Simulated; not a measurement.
# AgC, a composed functional: a self-consistent calculation at fixed positions

Program: an electronic-structure code (development build), plane waves with its own PAW datasets. The cell is a known structure type with other elements put in, at an estimated volume. It was generated, and needn't be a real material.

## Input

Lengths are in Å, energies in eV and positions fractional. Keys for the starting density, mixing and convergence are left out.

```yaml
crystal:
  lattice:
    - [0.0, 2.229711, 2.229711]
    - [2.229711, 0.0, 2.229711]
    - [2.229711, 2.229711, 0.0]
  atoms:
    - { symbol: Ag, position: [0.0, 0.0, 0.0] }
    - { symbol: C, position: [0.5, 0.5, 0.5] }
kpoints:
  mp_grid: { grid: [7, 7, 7], shift: [0.0, 0.0, 0.0] }
magnetization:
  spin_polarized: false
scf:
  occupations: { method: fermi_dirac }
  lower_state_search: "off"
hamiltonian:
  pseudopotentials: { kind: paw }
  xc: { exchange: slater, correlation: pbe }
basis:
  ecutwfc: 420
```

## Result

- Free energy: -7639.0369 eV per cell, -3819.5185 eV per atom (its zero depends on the PAW datasets)
- Energy extrapolated to zero smearing: -7639.0149 eV per cell
- Valence electrons: 23
- k-points at the start of the run: 20
- Spin: not polarised

Electrons near each atom are the smooth valence density's integral over a sphere (radii in Å: Ag 1.40, C 1.06). The spheres may overlap, only waves up to 11 Å⁻¹ are summed, and the values aren't ionic charges.

| Atom | Electrons |
|---|---|
| Ag 1 | 18.49 |
| C 2 | 3.54 |

Long-wave Fourier components of the smooth valence density, as its integral over the cell times exp(-iG·r), in electrons:

| h k l | d, Å | Re | Im |
|---|---|---|---|
| 0 0 1 | 2.575 | 9.20 | 0.00 |
| 0 1 0 | 2.575 | 9.20 | 0.00 |
| 1 0 0 | 2.575 | 9.20 | 0.00 |
| 1 1 1 | 2.575 | 9.20 | 0.00 |
| 0 1 1 | 2.230 | 10.9 | 0.00 |
| 1 0 1 | 2.230 | 10.9 | 0.00 |
| 1 1 0 | 2.230 | 10.9 | 0.00 |
| 0 1 -1 | 1.577 | 6.05 | 0.00 |
| 1 0 -1 | 1.577 | 6.05 | 0.00 |
| 1 1 2 | 1.577 | 6.05 | 0.00 |
| 1 -1 0 | 1.577 | 6.05 | 0.00 |
| 1 2 1 | 1.577 | 6.05 | 0.00 |
| 2 1 1 | 1.577 | 6.05 | 0.00 |
| 0 1 2 | 1.345 | 3.59 | 0.00 |

This state isn't known to be the ground state.
